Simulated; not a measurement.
# O4V4, PBE: a self-consistent calculation at fixed positions

Program: an electronic-structure code (development build), plane waves with its own PAW datasets. The cell is strained, with displaced atoms. It was generated, and needn't be a real material.

## Input

Lengths are in Å, energies in eV and positions fractional. Keys for the starting density, mixing and convergence are left out.

```yaml
crystal:
  lattice:
    - [-2.169586, 0.016876, 2.126343]
    - [2.059698, -3.968459, 1.982702]
    - [2.120033, 4.062547, 2.110543]
  atoms:
    - { symbol: O, position: [0.989162, 0.249303, 0.745105] }
    - { symbol: O, position: [8.3e-05, 0.756872, 0.248905] }
    - { symbol: O, position: [0.505486, 0.248158, 0.243272] }
    - { symbol: O, position: [0.514953, 0.756152, 0.755015] }
    - { symbol: V, position: [0.997547, 0.995067, 0.998479] }
    - { symbol: V, position: [0.012837, 0.496693, 0.49953] }
    - { symbol: V, position: [0.495011, 0.00197, 0.503187] }
    - { symbol: V, position: [0.491022, 0.498876, 0.003324] }
kpoints:
  mp_grid: { grid: [6, 4, 4], shift: [0.5, 0.5, 0.5] }
magnetization:
  spin_polarized: false
scf:
  occupations: { method: fermi_dirac }
  lower_state_search: "off"
hamiltonian:
  pseudopotentials: { kind: paw }
  xc: pbe
basis:
  ecutwfc: 420
```

## Result

- Free energy: -13920.7664 eV per cell, -1740.0958 eV per atom (its zero depends on the PAW datasets)
- Energy extrapolated to zero smearing: -13920.6067 eV per cell
- Valence electrons: 76
- k-points at the start of the run: 48
- Spin: not polarised

Electrons near each atom are the smooth valence density's integral over a sphere (radii in Å: O 0.95, V 1.40). The spheres may overlap, only waves up to 11 Å⁻¹ are summed, and the values aren't ionic charges.

| Atom | Electrons |
|---|---|
| O 1 | 5.83 |
| O 2 | 5.82 |
| O 3 | 5.83 |
| O 4 | 5.83 |
| V 5 | 12.98 |
| V 6 | 12.83 |
| V 7 | 12.91 |
| V 8 | 12.88 |

Long-wave Fourier components of the smooth valence density, as its integral over the cell times exp(-iG·r), in electrons:

| h k l | d, Å | Re | Im |
|---|---|---|---|
| 0 0 1 | 4.802 | 0.26 | 0.06 |
| 0 1 0 | 4.654 | 0.51 | -0.11 |
| 0 1 -1 | 4.014 | 0.01 | 0.23 |
| 1 0 0 | 3.037 | 0.00 | -0.45 |
| 0 1 1 | 2.923 | 0.01 | 0.99 |
| 1 0 -1 | 2.578 | 0.17 | 0.49 |
| 1 -1 0 | 2.571 | -0.01 | 0.68 |
| 1 0 1 | 2.555 | -0.86 | 0.60 |
| 1 1 0 | 2.516 | 0.02 | 1.15 |
| 0 1 -2 | 2.464 | 0.39 | -0.19 |
| 1 -1 1 | 2.436 | 13.3 | -0.58 |
| 1 1 -1 | 2.408 | 13.1 | 1.36 |
| 0 2 -1 | 2.403 | -0.17 | 0.39 |
| 0 0 2 | 2.401 | 13.1 | -0.77 |

This state isn't known to be the ground state.
